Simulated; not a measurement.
# O6Gd2H6, a composed functional: a self-consistent calculation at fixed positions

Program: an electronic-structure code (development build), plane waves with its own PAW datasets. The cell is a known structure type with other elements put in, at an estimated volume. It was generated, and needn't be a real material.

## Input

Lengths are in Å, energies in eV and positions fractional. Keys for the starting density, mixing and convergence are left out.

```yaml
crystal:
  lattice:
    - [6.438054, 0.0, 0.0]
    - [-3.219027, 5.575523, 0.0]
    - [0.0, 0.0, 3.650559]
  atoms:
    - { symbol: O, position: [0.3951, 0.3112, 0.25] }
    - { symbol: O, position: [0.0839, 0.3951, 0.75] }
    - { symbol: O, position: [0.6888, 0.0839, 0.25] }
    - { symbol: O, position: [0.6049, 0.6888, 0.75] }
    - { symbol: O, position: [0.9161, 0.6049, 0.25] }
    - { symbol: O, position: [0.3112, 0.9161, 0.75] }
    - { symbol: Gd, position: [0.33333, 0.66667, 0.25] }
    - { symbol: Gd, position: [0.66666, 0.33333, 0.75] }
    - { symbol: H, position: [0.277054, 0.135931, 0.25] }
    - { symbol: H, position: [0.141123, 0.277054, 0.75] }
    - { symbol: H, position: [0.864069, 0.141123, 0.25] }
    - { symbol: H, position: [0.722946, 0.864069, 0.75] }
    - { symbol: H, position: [0.858877, 0.722946, 0.25] }
    - { symbol: H, position: [0.135931, 0.858877, 0.75] }
kpoints:
  mp_grid: { grid: [3, 3, 5], shift: [0.0, 0.0, 0.5] }
magnetization:
  spin_polarized: false
scf:
  occupations: { method: gaussian, width: 0.0213 }
  lower_state_search: "off"
hamiltonian:
  pseudopotentials: { kind: paw }
  xc:
    exchange: { pbe: { weight: 1.0, kappa: 0.804, mu: 0.2257 } }
    correlation: pbesol
basis:
  ecutwfc: 420
```

## Result

- Free energy: -22210.5277 eV per cell, -1586.4663 eV per atom (its zero depends on the PAW datasets)
- Energy extrapolated to zero smearing: -22210.5228 eV per cell
- Valence electrons: 78
- k-points at the start of the run: 9
- Spin: not polarised

Electrons near each atom are the smooth valence density's integral over a sphere (radii in Å: O 0.95, Gd 1.40, H 0.66). The spheres may overlap, only waves up to 11 Å⁻¹ are summed, and the values aren't ionic charges.

| Atom | Electrons |
|---|---|
| O 1 | 5.81 |
| O 2 | 5.81 |
| O 3 | 5.81 |
| O 4 | 5.81 |
| O 5 | 5.81 |
| O 6 | 5.81 |
| Gd 7 | 15.69 |
| Gd 8 | 15.69 |
| H 9 | 0.99 |
| H 10 | 0.99 |
| H 11 | 0.99 |
| H 12 | 0.99 |
| H 13 | 0.99 |
| H 14 | 0.99 |

Long-wave Fourier components of the smooth valence density, as its integral over the cell times exp(-iG·r), in electrons:

| h k l | d, Å | Re | Im |
|---|---|---|---|
| 1 0 0 | 5.575 | -16.6 | 0.00 |
| 1 -1 0 | 5.575 | -16.6 | 0.00 |
| 0 1 0 | 5.575 | -16.6 | 0.00 |
| 2 -1 0 | 3.219 | 10.7 | 0.00 |
| 1 1 0 | 3.219 | 10.7 | 0.00 |
| 1 -2 0 | 3.219 | 10.7 | 0.00 |
| 1 0 1 | 3.054 | -10.3 | 0.00 |
| 1 0 -1 | 3.054 | 10.3 | 0.00 |
| 0 1 1 | 3.054 | 10.3 | 0.00 |
| 0 1 -1 | 3.054 | -10.3 | 0.00 |
| 1 -1 1 | 3.054 | 10.3 | 0.00 |
| 1 -1 -1 | 3.054 | -10.3 | 0.00 |
| 2 0 0 | 2.788 | -11.0 | 0.00 |
| 2 -2 0 | 2.788 | -11.0 | 0.00 |

A later search on this cell and these settings reached a state 10 meV per atom lower, so the state above isn't the ground state.
